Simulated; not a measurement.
# Ge2Lu2Au2, r2SCANh: a self-consistent calculation at fixed positions

Program: an electronic-structure code (development build), plane waves with its own PAW datasets. The cell is a known structure type with other elements put in, at an estimated volume, with no exact symmetry. It was generated, and needn't be a real material.

## Input

Lengths are in Å, energies in eV and positions fractional. Keys for the starting density, mixing and convergence are left out.

```yaml
crystal:
  lattice:
    - [4.33993236, -0.00033735, -0.00201719]
    - [-2.17025901, 3.75629047, 0.00125839]
    - [-0.00327855, 0.00046893, 7.04327489]
  atoms:
    - { symbol: Ge, position: [0.253355, 0.687647, 0.288623] }
    - { symbol: Ge, position: [0.733519, 0.341164, 0.785287] }
    - { symbol: Lu, position: [0.01694, 0.055799, 0.026292] }
    - { symbol: Lu, position: [0.01678, 0.003789, 0.5011] }
    - { symbol: Au, position: [0.346063, 0.710457, 0.733757] }
    - { symbol: Au, position: [0.653001, 0.390538, 0.243758] }
kpoints:
  mp_grid: { grid: [3, 3, 2], shift: [0, 0, 0] }
magnetization:
  spin_polarized: false
scf:
  occupations: { method: fermi_dirac }
hamiltonian:
  pseudopotentials: { kind: paw }
  xc: r2scanh
basis:
  ecutwfc: 500
```

## Result

The hybrid ran on the mesh above. Its free energy and density were then corrected to a 5×5×3 mesh, by adding the change that an r2SCAN run showed between the two meshes.

- Free energy: -64416.5862 eV per cell, -10736.0977 eV per atom (its zero depends on the PAW datasets)
- Valence electrons: 116
- k-points at the start of the run: 10
- Spin: not polarised

Electrons near each atom are the smooth valence density's integral over a sphere (radii in Å: Ge 1.40, Lu 1.40, Au 1.40). The spheres may overlap, only waves up to 11 Å⁻¹ are summed, and the values aren't ionic charges.

| Atom | Electrons |
|---|---|
| Ge 1 | 13.48 |
| Ge 2 | 13.35 |
| Lu 3 | 22.91 |
| Lu 4 | 22.97 |
| Au 5 | 18.17 |
| Au 6 | 18.26 |

Long-wave Fourier components of the smooth valence density, as the integral over the cell of the density times exp(-iG·r), in electrons:

| h k l | d, Å | Re | Im |
|---|---|---|---|
| 0 0 1 | 7.043 | -1.67 | -3.60 |
| 1 -1 0 | 3.758 | 9.10 | -2.80 |
| 1 0 0 | 3.758 | 21.1 | -4.20 |
| 0 1 0 | 3.756 | 13.1 | -1.49 |
| 0 0 2 | 3.522 | -8.70 | -0.55 |
| 1 -1 -1 | 3.317 | 11.9 | 10.8 |
| 1 0 -1 | 3.316 | -0.59 | 9.87 |
| 1 -1 1 | 3.314 | -10.7 | -6.86 |
| 0 1 1 | 3.314 | -5.44 | -9.14 |
| 1 0 1 | 3.314 | 0.59 | 2.69 |
| 0 1 -1 | 3.314 | 2.03 | -14.0 |
| 1 -1 -2 | 2.571 | 47.5 | 17.2 |
| 1 0 -2 | 2.571 | 43.5 | 0.69 |
| 0 1 2 | 2.569 | 45.8 | -16.6 |

This state isn't known to be the ground state.
